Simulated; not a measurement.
# Ta6Al2C4, PBE: a self-consistent calculation at fixed positions

Program: an electronic-structure code (development build), plane waves with its own PAW datasets. The cell is strained, with displaced atoms. It was generated, and needn't be a real material.

## Input

Lengths are in Å, energies in eV and positions fractional. Keys for the starting density, mixing and convergence are left out.

```yaml
crystal:
  lattice:
    - [3.086641, -0.001074, -0.035958]
    - [-1.544251, 2.726518, 0.017579]
    - [-0.222682, -0.00286, 19.417198]
  atoms:
    - { symbol: Ta, position: [0.698979, 0.364929, 0.636377] }
    - { symbol: Ta, position: [0.297276, 0.658303, 0.140782] }
    - { symbol: Ta, position: [0.657412, 0.286032, 0.866344] }
    - { symbol: Ta, position: [0.334247, 0.668978, 0.362645] }
    - { symbol: Ta, position: [0.033042, 0.002022, 0.503686] }
    - { symbol: Ta, position: [0.007623, 0.010705, 0.003195] }
    - { symbol: Al, position: [0.974925, 0.981655, 0.749206] }
    - { symbol: Al, position: [0.045294, 0.026675, 0.254165] }
    - { symbol: C, position: [0.331839, 0.64676, 0.574325] }
    - { symbol: C, position: [0.682186, 0.337872, 0.073764] }
    - { symbol: C, position: [0.330299, 0.658156, 0.934317] }
    - { symbol: C, position: [0.636193, 0.341351, 0.428152] }
kpoints:
  mp_grid: { grid: [7, 7, 1], shift: [0.0, 0.0, 0.0] }
magnetization:
  spin_polarized: false
scf:
  occupations: { method: fermi_dirac, width: 0.0224 }
  lower_state_search: "off"
hamiltonian:
  pseudopotentials: { kind: paw }
  xc: pbe
basis:
  ecutwfc: 420
```

## Result

- Free energy: -61678.3085 eV per cell, -5139.8590 eV per atom (its zero depends on the PAW datasets)
- Energy extrapolated to zero smearing: -61678.3050 eV per cell
- Valence electrons: 100
- k-points at the start of the run: 25
- Spin: not polarised

Electrons near each atom are the smooth valence density's integral over a sphere (radii in Å: Ta 1.40, Al 1.40, C 1.06). The spheres may overlap, only waves up to 11 Å⁻¹ are summed, and the values aren't ionic charges.

| Atom | Electrons |
|---|---|
| Ta 1 | 11.52 |
| Ta 2 | 11.40 |
| Ta 3 | 11.34 |
| Ta 4 | 11.44 |
| Ta 5 | 11.43 |
| Ta 6 | 11.50 |
| Al 7 | 2.19 |
| Al 8 | 2.29 |
| C 9 | 4.11 |
| C 10 | 4.04 |
| C 11 | 4.04 |
| C 12 | 4.00 |

Long-wave Fourier components of the smooth valence density, as the integral over the cell of the density times exp(-iG·r), in electrons:

| h k l | d, Å | Re | Im |
|---|---|---|---|
| 0 0 1 | 19.413 | -0.07 | -0.51 |
| 0 0 2 | 9.707 | 21.1 | -1.10 |
| 0 0 3 | 6.471 | 0.61 | 1.43 |
| 0 0 4 | 4.853 | -17.5 | -0.21 |
| 0 0 5 | 3.883 | 0.56 | 1.26 |
| 0 0 6 | 3.236 | 16.1 | -1.58 |
| 0 0 7 | 2.773 | 0.07 | -1.38 |
| 0 1 0 | 2.726 | -3.68 | -0.69 |
| 0 1 -1 | 2.700 | -10.1 | -2.03 |
| 0 1 1 | 2.699 | 13.3 | -0.64 |
| 1 -1 0 | 2.686 | -5.04 | -0.77 |
| 1 0 0 | 2.685 | -1.91 | -1.88 |
| 1 -1 -1 | 2.668 | -12.2 | 1.56 |
| 1 0 -1 | 2.667 | 12.9 | 0.60 |

This state isn't known to be the ground state.
